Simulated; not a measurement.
# K4H4O4, r2SCAN: a self-consistent calculation at fixed positions

Program: an electronic-structure code (development build), plane waves with its own PAW datasets. The cell is a known structure type with other elements put in, at an estimated volume, with no exact symmetry. It was generated, and needn't be a real material.

## Input

Lengths are in Å, energies in eV and positions fractional. Keys for the starting density, mixing and convergence are left out.

```yaml
crystal:
  lattice:
    - [6.18866272, -0.0124789, 0.04973387]
    - [-0.00833348, 4.17411062, 0.0097955]
    - [-2.755639, 0.02366839, 7.15915489]
  atoms:
    - { symbol: K, position: [0.77753, 0.236238, 0.052969] }
    - { symbol: K, position: [0.743791, 0.745223, 0.451594] }
    - { symbol: K, position: [0.222587, 0.739934, 0.932101] }
    - { symbol: K, position: [0.269416, 0.235228, 0.562877] }
    - { symbol: H, position: [0.308305, 0.14373, 0.240106] }
    - { symbol: H, position: [0.197983, 0.635177, 0.261477] }
    - { symbol: H, position: [0.698952, 0.837701, 0.759969] }
    - { symbol: H, position: [0.818931, 0.360789, 0.737411] }
    - { symbol: O, position: [0.453998, 0.256254, 0.209633] }
    - { symbol: O, position: [0.041101, 0.767136, 0.274006] }
    - { symbol: O, position: [0.540294, 0.736543, 0.791598] }
    - { symbol: O, position: [0.941881, 0.254568, 0.707902] }
kpoints:
  mp_grid: { grid: [3, 4, 3], shift: [0.0, 0.5, 0.5] }
magnetization:
  spin_polarized: false
scf:
  occupations: { method: fermi_dirac }
  lower_state_search: "off"
hamiltonian:
  pseudopotentials: { kind: paw }
  xc: r2scan
basis:
  ecutwfc: 500
```

## Result

- Free energy: -8512.9895 eV per cell, -709.4158 eV per atom (its zero depends on the PAW datasets)
- Energy extrapolated to zero smearing: -8512.9895 eV per cell
- Valence electrons: 64
- k-points at the start of the run: 18
- Spin: not polarised

Electrons near each atom are the smooth valence density's integral over a sphere (radii in Å: K 1.40, H 0.66, O 0.95). The spheres may overlap, only waves up to 11 Å⁻¹ are summed, and the values aren't ionic charges.

| Atom | Electrons |
|---|---|
| K 1 | 7.85 |
| K 2 | 7.85 |
| K 3 | 7.85 |
| K 4 | 7.84 |
| H 5 | 0.78 |
| H 6 | 0.72 |
| H 7 | 0.71 |
| H 8 | 1.05 |
| O 9 | 5.65 |
| O 10 | 5.63 |
| O 11 | 5.62 |
| O 12 | 5.80 |

Long-wave Fourier components of the smooth valence density, as the integral over the cell of the density times exp(-iG·r), in electrons:

| h k l | d, Å | Re | Im |
|---|---|---|---|
| 0 0 1 | 7.181 | 0.41 | 1.17 |
| 1 0 0 | 5.793 | 1.24 | 0.43 |
| 1 0 -1 | 5.566 | -2.67 | 0.00 |
| 0 1 0 | 4.174 | 0.21 | -0.01 |
| 1 0 1 | 3.890 | -1.45 | -0.70 |
| 1 0 -2 | 3.687 | 0.03 | 1.88 |
| 0 1 1 | 3.616 | -0.53 | -0.78 |
| 0 1 -1 | 3.601 | 0.02 | 1.21 |
| 0 0 2 | 3.591 | -3.10 | -1.03 |
| 1 -1 0 | 3.390 | 0.19 | -0.62 |
| 1 1 0 | 3.383 | 0.56 | 0.39 |
| 1 -1 -1 | 3.349 | -1.18 | 2.51 |
| 1 1 -1 | 3.330 | 0.97 | 1.29 |
| 2 0 -1 | 3.090 | 1.05 | 0.11 |

This state isn't known to be the ground state.
